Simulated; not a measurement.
# VK2H4, r2SCAN with spin-orbit coupling: a self-consistent calculation at fixed positions

Program: an electronic-structure code (development build), plane waves with its own PAW datasets. The cell is a known structure type with other elements put in, at an estimated volume. It was generated, and needn't be a real material.

## Input

Lengths are in Å, energies in eV and positions fractional. Keys for the starting density, mixing and convergence are left out.

```yaml
crystal:
  lattice:
    - [0.0, 4.04383, 0.0]
    - [4.04383, 0.0, 0.0]
    - [2.021915, 2.021915, -6.809066]
  atoms:
    - { symbol: V, position: [0.0, 0.0, 0.0], spin: 2, spin_axis: [0.27378, 0.27378, -0.922] }
    - { symbol: K, position: [0.3513, 0.3513, 0.2974] }
    - { symbol: K, position: [0.6487, 0.6487, 0.7026] }
    - { symbol: H, position: [0.1472, 0.1472, 0.7056] }
    - { symbol: H, position: [0.8528, 0.8528, 0.2944] }
    - { symbol: H, position: [0.5, 0.0, 0.0] }
    - { symbol: H, position: [0.0, 0.5, 0.0] }
kpoints:
  mp_grid: { grid: [5, 5, 3], shift: [0.5, 0.5, 0.5] }
magnetization:
  noncollinear: true
  spin_orbit: true
scf:
  occupations: { method: fermi_dirac, width: 0.0704 }
hamiltonian:
  pseudopotentials: { kind: paw_fr }
  xc: r2scan
basis:
  ecutwfc: 500
```

## Result

- Free energy: -6065.8493 eV per cell, -866.5499 eV per atom (its zero depends on the PAW datasets)
- Energy extrapolated to zero smearing: -6065.8493 eV per cell
- Valence electrons: 35
- k-points at the start of the run: 24
- Spin: spinor wavefunctions
- Total spin moment of the cell: about (0.8, 0.8, -2.8) μB

Electrons near each atom are the smooth valence density's integral over a sphere (radii in Å: V 1.40, K 1.40, H 0.66). The spheres may overlap, only waves up to 11 Å⁻¹ are summed, and the values aren't ionic charges. The spin moments are the program's own, under a smooth weight round each atom that overlaps its neighbours', so an atom can show some of a neighbour's spin and they needn't add up to the total.

| Atom | Electrons | Spin moment (x, y, z), μB |
|---|---|---|
| V 1 | 11.84 | 0.64, 0.64, -2.15 |
| K 2 | 7.85 | 0.00, 0.00, -0.01 |
| K 3 | 7.85 | 0.00, 0.00, -0.01 |
| H 4 | 0.64 | 0.04, 0.04, -0.12 |
| H 5 | 0.64 | 0.04, 0.04, -0.12 |
| H 6 | 0.66 | 0.07, 0.07, -0.23 |
| H 7 | 0.66 | 0.07, 0.07, -0.23 |

Long-wave Fourier components of the smooth valence density, as its integral over the cell times exp(-iG·r), in electrons:

| h k l | d, Å | Re | Im |
|---|---|---|---|
| 0 0 1 | 6.809 | 8.67 | 0.00 |
| 0 1 0 | 3.877 | 3.55 | 0.00 |
| 0 1 1 | 3.877 | 3.55 | 0.00 |
| 1 0 0 | 3.877 | 3.55 | 0.00 |
| 1 0 1 | 3.877 | 3.55 | 0.00 |
| 0 0 2 | 3.405 | -0.20 | 0.00 |
| 0 1 2 | 3.019 | 16.4 | 0.00 |
| 0 1 -1 | 3.019 | 16.4 | 0.00 |
| 1 0 2 | 3.019 | 16.4 | 0.00 |
| 1 0 -1 | 3.019 | 16.4 | 0.00 |
| 1 1 1 | 2.859 | 17.8 | 0.00 |
| 1 -1 0 | 2.859 | 17.8 | 0.00 |
| 1 1 0 | 2.636 | 3.12 | 0.00 |
| 1 1 2 | 2.636 | 3.12 | 0.00 |

This state isn't known to be the ground state.
